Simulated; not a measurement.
# LiF, HSE06: a self-consistent calculation at fixed positions

Program: an electronic-structure code (development build), plane waves with its own PAW datasets. The cell is a known structure type with other elements put in, at an estimated volume. It was generated, and needn't be a real material.

## Input

Lengths are in Å, energies in eV and positions fractional. Keys for the starting density, mixing and convergence are left out.

```yaml
crystal:
  lattice:
    - [0.0, 2.239202, 2.239202]
    - [2.239202, 0.0, 2.239202]
    - [2.239202, 2.239202, 0.0]
  atoms:
    - { symbol: Li, position: [0.0, 0.0, 0.0] }
    - { symbol: F, position: [0.5, 0.5, 0.5] }
kpoints:
  mp_grid: { grid: [4, 4, 4], shift: [0, 0, 0] }
magnetization:
  spin_polarized: false
scf:
  occupations: { method: fermi_dirac }
hamiltonian:
  pseudopotentials: { kind: paw }
  xc: hse06
basis:
  ecutwfc: 420
```

## Result

The hybrid ran on the mesh above. Its free energy and density were then corrected to a 7×7×7 mesh, by adding the change that a PBE run showed between the two meshes.

- Free energy: -1015.7986 eV per cell, -507.8993 eV per atom (its zero depends on the PAW datasets)
- Valence electrons: 10
- k-points at the start of the run: 8
- Spin: not polarised

Electrons near each atom are the smooth valence density's integral over a sphere (radii in Å: Li 1.40, F 0.96). The spheres may overlap, only waves up to 11 Å⁻¹ are summed, and the values aren't ionic charges.

| Atom | Electrons |
|---|---|
| Li 1 | 2.65 |
| F 2 | 6.73 |

Long-wave Fourier components of the smooth valence density, as its integral over the cell times exp(-iG·r), in electrons:

| h k l | d, Å | Re | Im |
|---|---|---|---|
| 0 0 1 | 2.586 | -3.37 | 0.00 |
| 0 1 0 | 2.586 | -3.37 | 0.00 |
| 1 0 0 | 2.586 | -3.37 | 0.00 |
| 1 1 1 | 2.586 | -3.37 | 0.00 |
| 0 1 1 | 2.239 | 6.09 | 0.00 |
| 1 0 1 | 2.239 | 6.09 | 0.00 |
| 1 1 0 | 2.239 | 6.09 | 0.00 |
| 0 1 -1 | 1.583 | 4.17 | 0.00 |
| 1 0 -1 | 1.583 | 4.17 | 0.00 |
| 1 1 2 | 1.583 | 4.17 | 0.00 |
| 1 -1 0 | 1.583 | 4.17 | 0.00 |
| 1 2 1 | 1.583 | 4.17 | 0.00 |
| 2 1 1 | 1.583 | 4.17 | 0.00 |
| 0 1 2 | 1.350 | -1.02 | 0.00 |

This state isn't known to be the ground state.
